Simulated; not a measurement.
# B4Eu2C4, a composed functional: a self-consistent calculation at fixed positions

Program: an electronic-structure code (development build), plane waves with its own PAW datasets. The cell is a known structure type with other elements put in, at an estimated volume. It was generated, and needn't be a real material.

## Input

Lengths are in Å, energies in eV and positions fractional. Keys for the starting density, mixing and convergence are left out.

```yaml
crystal:
  lattice:
    - [5.656563, 0.0, 0.0]
    - [0.0, 5.656563, 0.0]
    - [0.0, 0.0, 3.719316]
  atoms:
    - { symbol: B, position: [0.3624, 0.8624, 0.5] }
    - { symbol: B, position: [0.1376, 0.3624, 0.5] }
    - { symbol: B, position: [0.6376, 0.1376, 0.5] }
    - { symbol: B, position: [0.8624, 0.6376, 0.5] }
    - { symbol: Eu, position: [0.0, 0.0, 0.0] }
    - { symbol: Eu, position: [0.5, 0.5, 0.0] }
    - { symbol: C, position: [0.1619, 0.6619, 0.5] }
    - { symbol: C, position: [0.3381, 0.1619, 0.5] }
    - { symbol: C, position: [0.8381, 0.3381, 0.5] }
    - { symbol: C, position: [0.6619, 0.8381, 0.5] }
kpoints:
  mp_grid: { grid: [3, 3, 5], shift: [0.0, 0.0, 0.5] }
magnetization:
  spin_polarized: false
scf:
  occupations: { method: gaussian, width: 0.0238 }
  lower_state_search: "off"
hamiltonian:
  pseudopotentials: { kind: paw }
  xc: { exchange: { pbe: 0.71, rpbe: 0.29 }, correlation: pbesol }
basis:
  ecutwfc: 420
```

## Result

- Free energy: -19188.7938 eV per cell, -1918.8794 eV per atom (its zero depends on the PAW datasets)
- Energy extrapolated to zero smearing: -19188.7869 eV per cell
- Valence electrons: 62
- k-points at the start of the run: 9
- Spin: not polarised

Electrons near each atom are the smooth valence density's integral over a sphere (radii in Å: B 1.15, Eu 1.40, C 1.06). The spheres may overlap, only waves up to 11 Å⁻¹ are summed, and the values aren't ionic charges.

| Atom | Electrons |
|---|---|
| B 1 | 3.34 |
| B 2 | 3.34 |
| B 3 | 3.34 |
| B 4 | 3.34 |
| Eu 5 | 14.77 |
| Eu 6 | 14.77 |
| C 7 | 4.04 |
| C 8 | 4.04 |
| C 9 | 4.04 |
| C 10 | 4.04 |

Long-wave Fourier components of the smooth valence density, as its integral over the cell times exp(-iG·r), in electrons:

| h k l | d, Å | Re | Im |
|---|---|---|---|
| 1 1 0 | 4.000 | 17.3 | 0.00 |
| 1 -1 0 | 4.000 | 17.3 | 0.00 |
| 0 0 1 | 3.719 | 4.19 | 0.00 |
| 0 2 0 | 2.828 | 13.2 | 0.00 |
| 2 0 0 | 2.828 | 13.2 | 0.00 |
| 1 1 1 | 2.724 | 21.8 | 0.00 |
| 1 1 -1 | 2.724 | 21.8 | 0.00 |
| 1 -1 1 | 2.724 | 21.8 | 0.00 |
| 1 -1 -1 | 2.724 | 21.8 | 0.00 |
| 1 2 0 | 2.530 | -3.03 | 0.00 |
| 1 -2 0 | 2.530 | 3.03 | 0.00 |
| 2 1 0 | 2.530 | 3.03 | 0.00 |
| 2 -1 0 | 2.530 | -3.03 | 0.00 |
| 0 2 1 | 2.251 | 17.5 | 0.00 |

A later search on this cell and these settings reached a state 3.3 meV per atom lower, so the state above isn't the ground state.
